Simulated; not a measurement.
# Cd2Sb2Ca, a composed functional: a self-consistent calculation at fixed positions

Program: an electronic-structure code (development build), plane waves with its own PAW datasets. The cell is strained, with displaced atoms. It was generated, and needn't be a real material.

## Input

Lengths are in Å, energies in eV and positions fractional. Keys for the starting density, mixing and convergence are left out.

```yaml
crystal:
  lattice:
    - [2.442937, 4.128275, -0.078651]
    - [-2.312424, 4.052924, -0.204926]
    - [0.206347, -0.267543, 7.414339]
  atoms:
    - { symbol: Cd, position: [0.349268, 0.330299, 0.620912] }
    - { symbol: Cd, position: [0.654326, 0.685164, 0.377171] }
    - { symbol: Sb, position: [0.338812, 0.33316, 0.238489] }
    - { symbol: Sb, position: [0.663556, 0.671389, 0.756014] }
    - { symbol: Ca, position: [0.986309, 0.998088, 0.008517] }
kpoints:
  mp_grid: { grid: [3, 3, 1], shift: [0, 0, 0] }
magnetization:
  spin_polarized: false
scf:
  occupations: { method: fermi_dirac, width: 0.1155 }
hamiltonian:
  pseudopotentials: { kind: paw }
  xc:
    exchange: pbe
    correlation: pbe
    exx: { coeff: 0.436, omega: 0.24 }
basis:
  ecutwfc: 420
```

## Result

The hybrid ran on the mesh above. Its free energy and density were then corrected to a 4×5×3 mesh, by adding the change that a PBE run showed between the two meshes.

- Free energy: -31326.7944 eV per cell, -6265.3589 eV per atom (its zero depends on the PAW datasets)
- Valence electrons: 80
- k-points at the start of the run: 5
- Spin: not polarised

Electrons near each atom are the smooth valence density's integral over a sphere (radii in Å: Cd 1.40, Sb 1.40, Ca 1.40). The spheres may overlap, only waves up to 11 Å⁻¹ are summed, and the values aren't ionic charges.

| Atom | Electrons |
|---|---|
| Cd 1 | 18.70 |
| Cd 2 | 18.70 |
| Sb 3 | 13.26 |
| Sb 4 | 13.25 |
| Ca 5 | 8.31 |

Long-wave Fourier components of the smooth valence density, as its integral over the cell times exp(-iG·r), in electrons:

| h k l | d, Å | Re | Im |
|---|---|---|---|
| 0 0 1 | 7.392 | -16.5 | -0.59 |
| 1 0 0 | 4.168 | -23.2 | 0.89 |
| 1 1 0 | 4.081 | -19.3 | 1.83 |
| 0 1 0 | 4.043 | -17.8 | 0.90 |
| 0 0 2 | 3.696 | -13.1 | -1.41 |
| 1 1 -1 | 3.687 | 16.4 | -0.18 |
| 0 1 -1 | 3.679 | 14.8 | 0.37 |
| 1 0 1 | 3.650 | 17.7 | -0.12 |
| 1 0 -1 | 3.611 | 18.6 | 0.54 |
| 1 1 1 | 3.469 | 15.3 | 0.62 |
| 0 1 1 | 3.429 | 15.7 | -1.47 |
| 0 1 -2 | 2.849 | 38.0 | -1.23 |
| 1 1 -2 | 2.843 | -11.3 | 2.39 |
| 1 0 2 | 2.783 | -9.13 | 0.07 |

This state isn't known to be the ground state.
